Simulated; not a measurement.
# Sc4F4S4, PBE: a self-consistent calculation at fixed positions

Program: an electronic-structure code (development build), plane waves with its own PAW datasets. The cell is a known structure type with other elements put in, then strained and with its atoms displaced. It was generated, and needn't be a real material.

## Input

Lengths are in Å, energies in eV and positions fractional. Keys for the starting density, mixing and convergence are left out.

```yaml
crystal:
  lattice:
    - [5.648126, 0.026442, 0.032737]
    - [0.026339, 5.643687, 0.017373]
    - [-0.93379, 0.012936, 5.587714]
  atoms:
    - { symbol: Sc, position: [0.305954, 0.028974, 0.188482] }
    - { symbol: Sc, position: [0.685247, 0.524325, 0.253508] }
    - { symbol: Sc, position: [0.66464, 0.94939, 0.778533] }
    - { symbol: Sc, position: [0.305397, 0.440546, 0.698402] }
    - { symbol: F, position: [0.461025, 0.757672, 0.496276] }
    - { symbol: F, position: [0.569346, 0.250346, 0.997224] }
    - { symbol: F, position: [0.552354, 0.263991, 0.46644] }
    - { symbol: F, position: [0.450399, 0.737598, 0.983631] }
    - { symbol: S, position: [0.08005, 0.319779, 0.275787] }
    - { symbol: S, position: [0.985509, 0.794822, 0.170739] }
    - { symbol: S, position: [0.964744, 0.67181, 0.640564] }
    - { symbol: S, position: [0.046198, 0.17075, 0.844416] }
kpoints:
  mp_grid: { grid: [3, 3, 3], shift: [0.5, 0.0, 0.5] }
magnetization:
  spin_polarized: false
scf:
  occupations: { method: fermi_dirac }
  lower_state_search: "off"
hamiltonian:
  pseudopotentials: { kind: paw }
  xc: pbe
basis:
  ecutwfc: 420
```

## Result

- Free energy: -15399.6143 eV per cell, -1283.3012 eV per atom (its zero depends on the PAW datasets)
- Energy extrapolated to zero smearing: -15399.5651 eV per cell
- Valence electrons: 96
- k-points at the start of the run: 14
- Spin: not polarised

Electrons near each atom are the smooth valence density's integral over a sphere (radii in Å: Sc 1.40, F 0.96, S 1.32). The spheres may overlap, only waves up to 11 Å⁻¹ are summed, and the values aren't ionic charges.

| Atom | Electrons |
|---|---|
| Sc 1 | 10.19 |
| Sc 2 | 9.79 |
| Sc 3 | 9.70 |
| Sc 4 | 9.83 |
| F 5 | 6.73 |
| F 6 | 6.75 |
| F 7 | 6.74 |
| F 8 | 6.75 |
| S 9 | 5.60 |
| S 10 | 5.54 |
| S 11 | 5.48 |
| S 12 | 5.56 |

Long-wave Fourier components of the smooth valence density, as its integral over the cell times exp(-iG·r), in electrons:

| h k l | d, Å | Re | Im |
|---|---|---|---|
| 0 1 0 | 5.643 | -1.31 | -0.48 |
| 0 0 1 | 5.593 | 3.12 | -1.96 |
| 1 0 0 | 5.576 | -20.1 | -1.96 |
| 1 0 -1 | 4.306 | 0.56 | 1.13 |
| 1 1 0 | 3.987 | -3.69 | -1.25 |
| 0 1 1 | 3.985 | 7.90 | 0.64 |
| 0 1 -1 | 3.960 | 10.9 | -2.82 |
| 1 -1 0 | 3.946 | 2.55 | -1.32 |
| 1 0 1 | 3.668 | 0.36 | -0.60 |
| 1 1 -1 | 3.429 | 21.8 | -1.46 |
| 1 -1 -1 | 3.418 | 23.8 | -1.75 |
| 1 1 1 | 3.091 | -17.8 | -7.11 |
| 1 -1 1 | 3.060 | -23.5 | -1.06 |
| 0 2 0 | 2.822 | -6.65 | 3.47 |

This state isn't known to be the ground state.
